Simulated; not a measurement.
# Si2Mo2PrC, PBE: a self-consistent calculation at fixed positions

Program: an electronic-structure code (development build), plane waves with its own PAW datasets. The cell is disordered. It was generated, and needn't be a real material.

## Input

Lengths are in Å, energies in eV and positions fractional. Keys for the starting density, mixing and convergence are left out.

```yaml
crystal:
  lattice:
    - [4.794839, -0.169434, 0.666249]
    - [-0.017803, 5.144036, -0.343767]
    - [-0.067131, -0.73906, 4.35819]
  atoms:
    - { symbol: Si, position: [0.86832, 0.119095, 0.706623] }
    - { symbol: Si, position: [0.184869, 0.055983, 0.065563] }
    - { symbol: Mo, position: [0.345772, 0.498699, 0.887458] }
    - { symbol: Mo, position: [0.293665, 0.838455, 0.491455] }
    - { symbol: Pr, position: [0.794878, 0.463678, 0.312439] }
    - { symbol: C, position: [0.790802, 0.842434, 0.975867] }
kpoints:
  mp_grid: { grid: [4, 4, 4], shift: [0.0, 0.0, 0.0] }
magnetization:
  spin_polarized: false
scf:
  occupations: { method: fermi_dirac }
  lower_state_search: "off"
hamiltonian:
  pseudopotentials: { kind: paw }
  xc: pbe
basis:
  ecutwfc: 420
```

## Result

- Free energy: -18364.6481 eV per cell, -3060.7747 eV per atom (its zero depends on the PAW datasets)
- Energy extrapolated to zero smearing: -18364.4653 eV per cell
- Valence electrons: 53
- k-points at the start of the run: 36
- Spin: not polarised

Electrons near each atom are the smooth valence density's integral over a sphere (radii in Å: Si 1.40, Mo 1.40, Pr 1.40, C 1.06). The spheres may overlap, only waves up to 11 Å⁻¹ are summed, and the values aren't ionic charges.

| Atom | Electrons |
|---|---|
| Si 1 | 3.57 |
| Si 2 | 3.65 |
| Mo 3 | 12.48 |
| Mo 4 | 12.68 |
| Pr 5 | 10.60 |
| C 6 | 3.42 |

Long-wave Fourier components of the smooth valence density, as its integral over the cell times exp(-iG·r), in electrons:

| h k l | d, Å | Re | Im |
|---|---|---|---|
| 0 1 0 | 5.013 | -8.28 | 7.39 |
| 1 0 0 | 4.804 | -3.12 | -8.13 |
| 0 0 1 | 4.269 | -1.20 | 0.05 |
| 0 1 -1 | 3.694 | -6.12 | -6.30 |
| 1 -1 0 | 3.502 | -3.19 | 0.14 |
| 1 1 0 | 3.437 | 10.3 | -5.30 |
| 1 0 1 | 3.398 | 6.88 | -2.42 |
| 1 -1 1 | 3.109 | 4.58 | 14.8 |
| 1 0 -1 | 3.018 | -8.21 | 5.26 |
| 0 1 1 | 2.936 | -6.32 | -3.91 |
| 1 1 -1 | 2.776 | 5.82 | 9.14 |
| 1 1 1 | 2.588 | -11.2 | 14.1 |
| 0 2 0 | 2.507 | 6.91 | 8.25 |
| 1 -1 -1 | 2.430 | 17.7 | 2.46 |

This state isn't known to be the ground state.
